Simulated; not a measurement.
# CrSi6Fe6, r2SCAN: a self-consistent calculation at fixed positions

Program: an electronic-structure code (development build), plane waves with its own PAW datasets. The cell is a known structure type with other elements put in, at an estimated volume. It was generated, and needn't be a real material.

## Input

Lengths are in Å, energies in eV and positions fractional. Keys for the starting density, mixing and convergence are left out.

```yaml
crystal:
  lattice:
    - [2.42058, 4.192564, 0.0]
    - [-2.42058, 4.192564, 0.0]
    - [0.0, 0.0, 7.757823]
  atoms:
    - { symbol: Cr, position: [0.0, 0.0, 0.0] }
    - { symbol: Si, position: [0.3333, 0.3334, 0.5] }
    - { symbol: Si, position: [0.6666, 0.6667, 0.5] }
    - { symbol: Si, position: [0.3333, 0.3334, 0.0] }
    - { symbol: Si, position: [0.6666, 0.6667, 0.0] }
    - { symbol: Si, position: [0.0, 0.0, 0.345] }
    - { symbol: Si, position: [0.0, 0.0, 0.655] }
    - { symbol: Fe, position: [0.5, 0.5, 0.2489] }
    - { symbol: Fe, position: [0.5, 0.0, 0.2489] }
    - { symbol: Fe, position: [0.0, 0.5, 0.2489] }
    - { symbol: Fe, position: [0.0, 0.5, 0.7511] }
    - { symbol: Fe, position: [0.5, 0.0, 0.7511] }
    - { symbol: Fe, position: [0.5, 0.5, 0.7511] }
kpoints:
  mp_grid: { grid: [4, 4, 3], shift: [0.0, 0.0, 0.0] }
magnetization:
  spin_polarized: false
scf:
  occupations: { method: fermi_dirac, width: 0.0743 }
  lower_state_search: "off"
hamiltonian:
  pseudopotentials: { kind: paw }
  xc: r2scan
basis:
  ecutwfc: 500
```

## Result

- Free energy: -34131.3626 eV per cell, -2625.4894 eV per atom (its zero depends on the PAW datasets)
- Energy extrapolated to zero smearing: -34131.1825 eV per cell
- Valence electrons: 134
- k-points at the start of the run: 14
- Spin: not polarised

Electrons near each atom are the smooth valence density's integral over a sphere (radii in Å: Cr 1.40, Si 1.40, Fe 1.40). The spheres may overlap, only waves up to 11 Å⁻¹ are summed, and the values aren't ionic charges.

| Atom | Electrons |
|---|---|
| Cr 1 | 13.12 |
| Si 2 | 3.75 |
| Si 3 | 3.75 |
| Si 4 | 3.85 |
| Si 5 | 3.85 |
| Si 6 | 3.61 |
| Si 7 | 3.61 |
| Fe 8 | 16.44 |
| Fe 9 | 16.44 |
| Fe 10 | 16.44 |
| Fe 11 | 16.44 |
| Fe 12 | 16.44 |
| Fe 13 | 16.44 |

Long-wave Fourier components of the smooth valence density, as its integral over the cell times exp(-iG·r), in electrons:

| h k l | d, Å | Re | Im |
|---|---|---|---|
| 0 0 1 | 7.758 | 9.95 | 0.00 |
| 0 1 0 | 4.193 | -15.5 | 0.00 |
| 1 0 0 | 4.193 | -15.5 | 0.00 |
| 1 1 0 | 4.193 | -15.5 | 0.00 |
| 0 0 2 | 3.879 | -61.2 | 0.00 |
| 0 1 1 | 3.688 | 8.44 | 0.00 |
| 0 1 -1 | 3.688 | 8.44 | 0.00 |
| 1 0 1 | 3.688 | 8.44 | 0.00 |
| 1 0 -1 | 3.688 | 8.44 | 0.00 |
| 1 1 1 | 3.688 | 8.44 | 0.00 |
| 1 1 -1 | 3.688 | 8.44 | 0.00 |
| 0 1 2 | 2.847 | 28.9 | 0.00 |
| 0 1 -2 | 2.847 | 28.9 | 0.00 |
| 1 0 2 | 2.847 | 28.9 | 0.00 |

This state isn't known to be the ground state.
